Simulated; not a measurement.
# SnBr2, r2SCAN: a self-consistent calculation at fixed positions

Program: an electronic-structure code (development build), plane waves with its own PAW datasets. The system is an isolated atom, molecule or cluster in a periodic box.

## Input

Lengths are in Å, energies in eV and positions fractional. Keys for the starting density, mixing and convergence are left out.

```yaml
crystal:
  lattice:
    - [15.93839, 0.0, 0.0]
    - [0.0, 15.93839, 0.0]
    - [0.0, 0.0, 15.93839]
  atoms:
    - { symbol: Sn, position: [0.5, 0.5, 0.5] }
    - { symbol: Br, position: [0.5, 0.5, 0.658690453] }
    - { symbol: Br, position: [0.5, 0.5, 0.341309547] }
kpoints:
  mp_grid: { grid: [1, 1, 1], shift: [0.0, 0.0, 0.0] }
magnetization:
  spin_polarized: false
scf:
  occupations: { method: gaussian, width: 0.1663 }
  lower_state_search: "off"
hamiltonian:
  pseudopotentials: { kind: paw }
  xc: r2scan
basis:
  ecutwfc: 500
```

## Result

- Free energy: -11624.3313 eV per cell, -3874.7771 eV per atom (its zero depends on the PAW datasets)
- Energy extrapolated to zero smearing: -11624.3313 eV per cell
- Valence electrons: 28
- k-points at the start of the run: 1
- Spin: not polarised

Electrons near each atom are the smooth valence density's integral over a sphere (radii in Å: Sn 1.40, Br 1.40). The spheres may overlap, only waves up to 11 Å⁻¹ are summed, and the values aren't ionic charges.

| Atom | Electrons |
|---|---|
| Sn 1 | 12.03 |
| Br 2 | 6.09 |
| Br 3 | 6.09 |

Long-wave Fourier components of the smooth valence density, as its integral over the cell times exp(-iG·r), in electrons:

| h k l | d, Å | Re | Im |
|---|---|---|---|
| 0 0 1 | 15.938 | -20.8 | 0.00 |
| 0 1 0 | 15.938 | -27.2 | 0.00 |
| 1 0 0 | 15.938 | -27.2 | 0.00 |
| 0 1 1 | 11.270 | 20.2 | 0.00 |
| 0 1 -1 | 11.270 | 20.2 | 0.00 |
| 1 0 1 | 11.270 | 20.2 | 0.00 |
| 1 0 -1 | 11.270 | 20.2 | 0.00 |
| 1 1 0 | 11.270 | 26.5 | 0.00 |
| 1 -1 0 | 11.270 | 26.5 | 0.00 |
| 1 1 1 | 9.202 | -19.7 | 0.00 |
| 1 1 -1 | 9.202 | -19.7 | 0.00 |
| 1 -1 1 | 9.202 | -19.7 | 0.00 |
| 1 -1 -1 | 9.202 | -19.7 | 0.00 |
| 0 0 2 | 7.969 | 7.03 | 0.00 |

This state isn't known to be the ground state.
